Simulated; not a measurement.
# K2Rh4P4, a composed functional: a self-consistent calculation at fixed positions

Program: an electronic-structure code (development build), plane waves with its own PAW datasets. The cell is disordered. It was generated, and needn't be a real material.

## Input

Lengths are in Å, energies in eV and positions fractional. Keys for the starting density, mixing and convergence are left out.

```yaml
crystal:
  lattice:
    - [5.610327, 1.35626, -0.487314]
    - [0.779041, 7.049855, 0.806742]
    - [-1.023698, -0.638395, 5.589373]
  atoms:
    - { symbol: K, position: [0.142381, 0.96702, 0.930246] }
    - { symbol: K, position: [0.54871, 0.541519, 0.335389] }
    - { symbol: Rh, position: [0.54143, 0.189088, 0.670486] }
    - { symbol: Rh, position: [0.179894, 0.558779, 0.652055] }
    - { symbol: Rh, position: [0.72418, 0.913432, 0.157814] }
    - { symbol: Rh, position: [0.092446, 0.301106, 0.295385] }
    - { symbol: P, position: [0.028248, 0.609951, 0.032951] }
    - { symbol: P, position: [0.245346, 0.927495, 0.458938] }
    - { symbol: P, position: [0.822721, 0.393296, 0.850025] }
    - { symbol: P, position: [0.752361, 0.82859, 0.608829] }
kpoints:
  mp_grid: { grid: [4, 3, 4], shift: [0.0, 0.0, 0.0] }
magnetization:
  spin_polarized: false
scf:
  occupations: { method: tetrahedron }
  lower_state_search: "off"
hamiltonian:
  pseudopotentials: { kind: paw }
  xc: { exchange: { b88: 0.38, slater: 0.62 }, correlation: pbesol }
basis:
  ecutwfc: 420
```

## Result

- Free energy: -31166.6174 eV per cell, -3116.6617 eV per atom (its zero depends on the PAW datasets)
- Valence electrons: 106
- k-points at the start of the run: 26
- Spin: not polarised

Electrons near each atom are the smooth valence density's integral over a sphere (radii in Å: K 1.40, Rh 1.40, P 1.39). The spheres may overlap, only waves up to 11 Å⁻¹ are summed, and the values aren't ionic charges.

| Atom | Electrons |
|---|---|
| K 1 | 8.02 |
| K 2 | 7.99 |
| Rh 3 | 15.99 |
| Rh 4 | 15.98 |
| Rh 5 | 15.88 |
| Rh 6 | 16.04 |
| P 7 | 4.47 |
| P 8 | 4.12 |
| P 9 | 4.33 |
| P 10 | 4.32 |

Long-wave Fourier components of the smooth valence density, as its integral over the cell times exp(-iG·r), in electrons:

| h k l | d, Å | Re | Im |
|---|---|---|---|
| 0 1 0 | 6.723 | -0.90 | -6.39 |
| 0 0 1 | 5.469 | -9.36 | -1.13 |
| 1 0 0 | 5.235 | 4.79 | -3.90 |
| 1 1 0 | 5.029 | -14.6 | 20.0 |
| 1 0 -1 | 4.492 | -0.68 | 19.1 |
| 0 1 1 | 4.420 | 16.1 | 3.90 |
| 1 1 -1 | 4.189 | 22.2 | -17.5 |
| 0 1 -1 | 4.085 | 11.9 | 12.5 |
| 1 -1 0 | 3.588 | -2.96 | 13.0 |
| 1 -1 -1 | 3.403 | -17.1 | 21.0 |
| 1 2 0 | 3.393 | -8.72 | 7.47 |
| 0 2 0 | 3.362 | 7.08 | 4.32 |
| 1 1 1 | 3.353 | -18.8 | 4.63 |
| 1 0 1 | 3.328 | 16.3 | 1.77 |

This state isn't known to be the ground state.
